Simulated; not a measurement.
# Sc4Au4Ir2B2Ba, r2SCAN: a self-consistent calculation at fixed positions

Program: an electronic-structure code (development build), plane waves with its own PAW datasets. The cell is a stack of two films. It was generated, and needn't be a real material.

## Input

Lengths are in Å, energies in eV and positions fractional. Keys for the starting density, mixing and convergence are left out.

```yaml
crystal:
  lattice:
    - [3.645168, 0.009776, 0.022013]
    - [0.011644, 4.321279, -0.033839]
    - [0.097021, -0.125216, 16.106678]
  atoms:
    - { symbol: Sc, position: [0.927019, 0.631176, 0.073452] }
    - { symbol: Sc, position: [0.918137, 0.126718, 0.223185] }
    - { symbol: Sc, position: [0.913564, 0.637677, 0.377544] }
    - { symbol: Sc, position: [0.922238, 0.14218, 0.523345] }
    - { symbol: Au, position: [0.424462, 0.133594, 0.074951] }
    - { symbol: Au, position: [0.42401, 0.631826, 0.227437] }
    - { symbol: Au, position: [0.407963, 0.136106, 0.374273] }
    - { symbol: Au, position: [0.423841, 0.629517, 0.523426] }
    - { symbol: Ir, position: [0.256244, 0.211202, 0.665896] }
    - { symbol: Ir, position: [0.772397, 0.716588, 0.664896] }
    - { symbol: B, position: [0.242072, 0.722201, 0.92386] }
    - { symbol: B, position: [0.250624, 0.712722, 0.746966] }
    - { symbol: Ba, position: [0.757466, 0.213132, 0.836291] }
kpoints:
  mp_grid: { grid: [5, 4, 2], shift: [0.0, 0.0, 0.0] }
magnetization:
  spin_polarized: false
scf:
  occupations: { method: fermi_dirac }
  lower_state_search: "off"
hamiltonian:
  pseudopotentials: { kind: paw }
  xc: r2scan
basis:
  ecutwfc: 500
```

## Result

- Free energy: -91394.6952 eV per cell, -7030.3612 eV per atom (its zero depends on the PAW datasets)
- Energy extrapolated to zero smearing: -91394.5486 eV per cell
- Valence electrons: 170
- k-points at the start of the run: 22
- Spin: not polarised

Electrons near each atom are the smooth valence density's integral over a sphere (radii in Å: Sc 1.40, Au 1.40, Ir 1.40, B 1.15, Ba 1.40). The spheres may overlap, only waves up to 11 Å⁻¹ are summed, and the values aren't ionic charges.

| Atom | Electrons |
|---|---|
| Sc 1 | 9.42 |
| Sc 2 | 9.49 |
| Sc 3 | 9.51 |
| Sc 4 | 9.59 |
| Au 5 | 17.91 |
| Au 6 | 17.99 |
| Au 7 | 18.00 |
| Au 8 | 18.02 |
| Ir 9 | 15.88 |
| Ir 10 | 15.98 |
| B 11 | 2.14 |
| B 12 | 2.54 |
| Ba 13 | 7.41 |

Long-wave Fourier components of the smooth valence density, as its integral over the cell times exp(-iG·r), in electrons:

| h k l | d, Å | Re | Im |
|---|---|---|---|
| 0 0 1 | 16.104 | -28.7 | -17.5 |
| 0 0 2 | 8.052 | -3.69 | -28.8 |
| 0 0 3 | 5.368 | 10.3 | -8.34 |
| 0 1 0 | 4.321 | 0.36 | -1.99 |
| 0 1 -1 | 4.190 | 5.44 | -5.21 |
| 0 1 1 | 4.157 | 5.67 | -6.88 |
| 0 0 4 | 4.026 | -6.86 | -1.69 |
| 0 1 -2 | 3.832 | -4.94 | -5.23 |
| 0 1 2 | 3.783 | 7.12 | 1.79 |
| 1 0 0 | 3.645 | -20.6 | -11.0 |
| 1 0 1 | 3.564 | -4.53 | 15.6 |
| 1 0 -1 | 3.546 | 10.6 | -9.14 |
| 0 1 -3 | 3.392 | 21.9 | 7.20 |
| 0 1 3 | 3.341 | -5.05 | -17.0 |

This state isn't known to be the ground state.
